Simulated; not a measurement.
# Ti2Ca2Ge2, PBE: a self-consistent calculation at fixed positions

Program: an electronic-structure code (development build), plane waves with its own PAW datasets. The cell is a known structure type with other elements put in, then strained and with its atoms displaced. It was generated, and needn't be a real material.

## Input

Lengths are in Å, energies in eV and positions fractional. Keys for the starting density, mixing and convergence are left out.

```yaml
crystal:
  lattice:
    - [4.309183, -0.031635, 0.006841]
    - [-0.031635, 4.217599, 0.048871]
    - [0.011757, 0.083993, 7.340761]
  atoms:
    - { symbol: Ti, position: [0.047459, 0.049657, 0.96378] }
    - { symbol: Ti, position: [0.485494, 0.473547, 0.937464] }
    - { symbol: Ca, position: [0.449206, 0.019846, 0.684233] }
    - { symbol: Ca, position: [0.990572, 0.536804, 0.347956] }
    - { symbol: Ge, position: [0.487127, 0.038263, 0.224528] }
    - { symbol: Ge, position: [0.035559, 0.561708, 0.764165] }
kpoints:
  mp_grid: { grid: [4, 4, 3], shift: [0.0, 0.0, 0.5] }
magnetization:
  spin_polarized: false
scf:
  occupations: { method: fermi_dirac }
  lower_state_search: "off"
hamiltonian:
  pseudopotentials: { kind: paw }
  xc: pbe
basis:
  ecutwfc: 420
```

## Result

- Free energy: -17223.9839 eV per cell, -2870.6640 eV per atom (its zero depends on the PAW datasets)
- Energy extrapolated to zero smearing: -17223.8792 eV per cell
- Valence electrons: 72
- k-points at the start of the run: 26
- Spin: not polarised

Electrons near each atom are the smooth valence density's integral over a sphere (radii in Å: Ti 1.40, Ca 1.40, Ge 1.40). The spheres may overlap, only waves up to 11 Å⁻¹ are summed, and the values aren't ionic charges.

| Atom | Electrons |
|---|---|
| Ti 1 | 11.00 |
| Ti 2 | 11.04 |
| Ca 3 | 8.73 |
| Ca 4 | 8.44 |
| Ge 5 | 12.92 |
| Ge 6 | 13.39 |

Long-wave Fourier components of the smooth valence density, as its integral over the cell times exp(-iG·r), in electrons:

| h k l | d, Å | Re | Im |
|---|---|---|---|
| 0 0 1 | 7.339 | 15.4 | 7.64 |
| 1 0 0 | 4.309 | -0.38 | -8.98 |
| 0 1 0 | 4.216 | 0.42 | -1.99 |
| 1 0 1 | 3.721 | 2.71 | 5.75 |
| 1 0 -1 | 3.710 | -6.61 | -11.7 |
| 0 1 1 | 3.693 | -1.55 | -15.1 |
| 0 0 2 | 3.670 | -14.1 | 9.59 |
| 0 1 -1 | 3.620 | 5.47 | 6.09 |
| 1 -1 0 | 3.036 | -14.8 | -9.20 |
| 1 1 0 | 2.991 | -15.6 | 4.73 |
| 1 -1 -1 | 2.820 | 16.1 | -2.71 |
| 0 1 2 | 2.800 | -1.99 | -19.0 |
| 1 0 2 | 2.799 | 2.49 | 12.7 |
| 1 -1 1 | 2.792 | 15.3 | 4.22 |

This state isn't known to be the ground state.
